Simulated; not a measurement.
# NbCl6Dy2, r2SCAN: a self-consistent calculation at fixed positions

Program: an electronic-structure code (development build), plane waves with its own PAW datasets. The cell is a known structure type with other elements put in, at an estimated volume. It was generated, and needn't be a real material.

## Input

Lengths are in Å, energies in eV and positions fractional. Keys for the starting density, mixing and convergence are left out.

```yaml
crystal:
  lattice:
    - [0.0, 4.89472781, 4.89472781]
    - [4.89472781, 0.0, 4.89472781]
    - [4.89472781, 4.89472781, 0.0]
  atoms:
    - { symbol: Nb, position: [0.0, 0.0, 0.0] }
    - { symbol: Cl, position: [0.7601, 0.2399, 0.7601] }
    - { symbol: Cl, position: [0.7601, 0.2399, 0.2399] }
    - { symbol: Cl, position: [0.2399, 0.7601, 0.2399] }
    - { symbol: Cl, position: [0.2399, 0.7601, 0.7601] }
    - { symbol: Cl, position: [0.7601, 0.7601, 0.2399] }
    - { symbol: Cl, position: [0.2399, 0.2399, 0.7601] }
    - { symbol: Dy, position: [0.75, 0.75, 0.75] }
    - { symbol: Dy, position: [0.25, 0.25, 0.25] }
kpoints:
  mp_grid: { grid: [3, 3, 3], shift: [0.0, 0.0, 0.0] }
magnetization:
  spin_polarized: false
scf:
  occupations: { method: gaussian, width: 0.0143 }
  lower_state_search: standard
hamiltonian:
  pseudopotentials: { kind: paw }
  xc: r2scan
basis:
  ecutwfc: 500
```

## Result

- Free energy: -32304.9506 eV per cell, -3589.4390 eV per atom (its zero depends on the PAW datasets)
- Energy extrapolated to zero smearing: -32304.9426 eV per cell
- Valence electrons: 95
- k-points at the start of the run: 14 (the crystal's symmetry wasn't imposed)
- Spin: not polarised

Electrons near each atom are the smooth valence density's integral over a sphere (radii in Å: Nb 1.40, Cl 1.28, Dy 1.40). The spheres may overlap, only waves up to 11 Å⁻¹ are summed, and the values aren't ionic charges.

| Atom | Electrons |
|---|---|
| Nb 1 | 11.83 |
| Cl 2 | 6.31 |
| Cl 3 | 6.31 |
| Cl 4 | 6.31 |
| Cl 5 | 6.31 |
| Cl 6 | 6.31 |
| Cl 7 | 6.31 |
| Dy 8 | 17.71 |
| Dy 9 | 17.71 |

Long-wave Fourier components of the smooth valence density, as its integral over the cell times exp(-iG·r), in electrons:

| h k l | d, Å | Re | Im |
|---|---|---|---|
| 0 0 1 | 5.652 | 12.7 | 0.00 |
| 0 1 0 | 5.652 | 12.7 | 0.00 |
| 1 0 0 | 5.652 | 12.7 | 0.00 |
| 1 1 1 | 5.652 | 12.7 | 0.00 |
| 0 1 1 | 4.895 | -11.3 | 0.00 |
| 1 0 1 | 4.895 | -11.3 | 0.00 |
| 1 1 0 | 4.895 | -11.3 | 0.00 |
| 0 1 -1 | 3.461 | 27.4 | 0.00 |
| 1 0 -1 | 3.461 | 27.4 | 0.00 |
| 1 1 2 | 3.461 | 27.4 | 0.00 |
| 1 -1 0 | 3.461 | 27.4 | 0.00 |
| 1 2 1 | 3.461 | 27.4 | 0.00 |
| 2 1 1 | 3.461 | 27.4 | 0.00 |
| 0 1 2 | 2.952 | 6.29 | 0.00 |

This state isn't known to be the ground state.
